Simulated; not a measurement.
# CBr2H, r2SCAN0: a self-consistent calculation at fixed positions

Program: an electronic-structure code (development build), plane waves with its own PAW datasets. The system is an isolated atom, molecule or cluster in a periodic box.

## Input

Lengths are in Å, energies in eV and positions fractional. Keys for the starting density, mixing and convergence are left out.

```yaml
crystal:
  lattice:
    - [11.310868, 0.0, 0.0]
    - [0.0, 11.263816, 0.0]
    - [0.0, 0.0, 12.618558]
  atoms:
    - { symbol: C, position: [0.523674813, 0.531583742, 0.502066278], spin: 1.0 }
    - { symbol: Br, position: [0.430608857, 0.551283033, 0.373242995], spin: 0.0 }
    - { symbol: Br, position: [0.421553831, 0.517934557, 0.626757005], spin: 0.0 }
    - { symbol: H, position: [0.578446169, 0.448716967, 0.491747467], spin: 0.0 }
kpoints:
  mp_grid: { grid: [1, 1, 1], shift: [0, 0, 0] }
magnetization:
  spin_polarized: true
scf:
  occupations: { method: fermi_dirac }
hamiltonian:
  pseudopotentials: { kind: paw }
  xc: r2scan0
basis:
  ecutwfc: 500
```

## Result

- Free energy: -5850.0232 eV per cell, -1462.5058 eV per atom (its zero depends on the PAW datasets)
- Valence electrons: 19
- k-points at the start of the run: 1
- Spin: collinear
- Total spin moment of the cell: about 1.0 μB

Electrons near each atom are the smooth valence density's integral over a sphere (radii in Å: C 1.06, Br 1.40, H 0.66). The spheres may overlap, only waves up to 11 Å⁻¹ are summed, and the values aren't ionic charges. The spin moments are the program's own, from other spheres that don't overlap.

| Atom | Electrons | Spin moment, μB |
|---|---|---|
| C 1 | 3.74 | 0.19 |
| Br 2 | 6.15 | 0.04 |
| Br 3 | 6.14 | 0.04 |
| H 4 | 0.82 | 0.01 |

Long-wave Fourier components of the smooth valence density, as its integral over the cell times exp(-iG·r), in electrons:

| h k l | d, Å | Re | Im |
|---|---|---|---|
| 0 0 1 | 12.619 | -14.1 | 0.01 |
| 1 0 0 | 11.311 | -16.4 | -4.91 |
| 0 1 0 | 11.264 | -17.4 | 3.33 |
| 1 0 1 | 8.422 | 12.5 | 3.13 |
| 1 0 -1 | 8.422 | 12.0 | 2.93 |
| 0 1 1 | 8.403 | 13.8 | -2.57 |
| 0 1 -1 | 8.403 | 12.1 | -2.16 |
| 1 1 0 | 7.981 | 16.1 | 1.56 |
| 1 -1 0 | 7.981 | 13.8 | 7.31 |
| 1 1 1 | 6.745 | -13.1 | -0.92 |
| 1 1 -1 | 6.745 | -10.9 | -0.41 |
| 1 -1 1 | 6.745 | -9.98 | -4.37 |
| 1 -1 -1 | 6.745 | -10.9 | -5.18 |
| 0 0 2 | 6.309 | 4.04 | -0.01 |

This state isn't known to be the ground state.
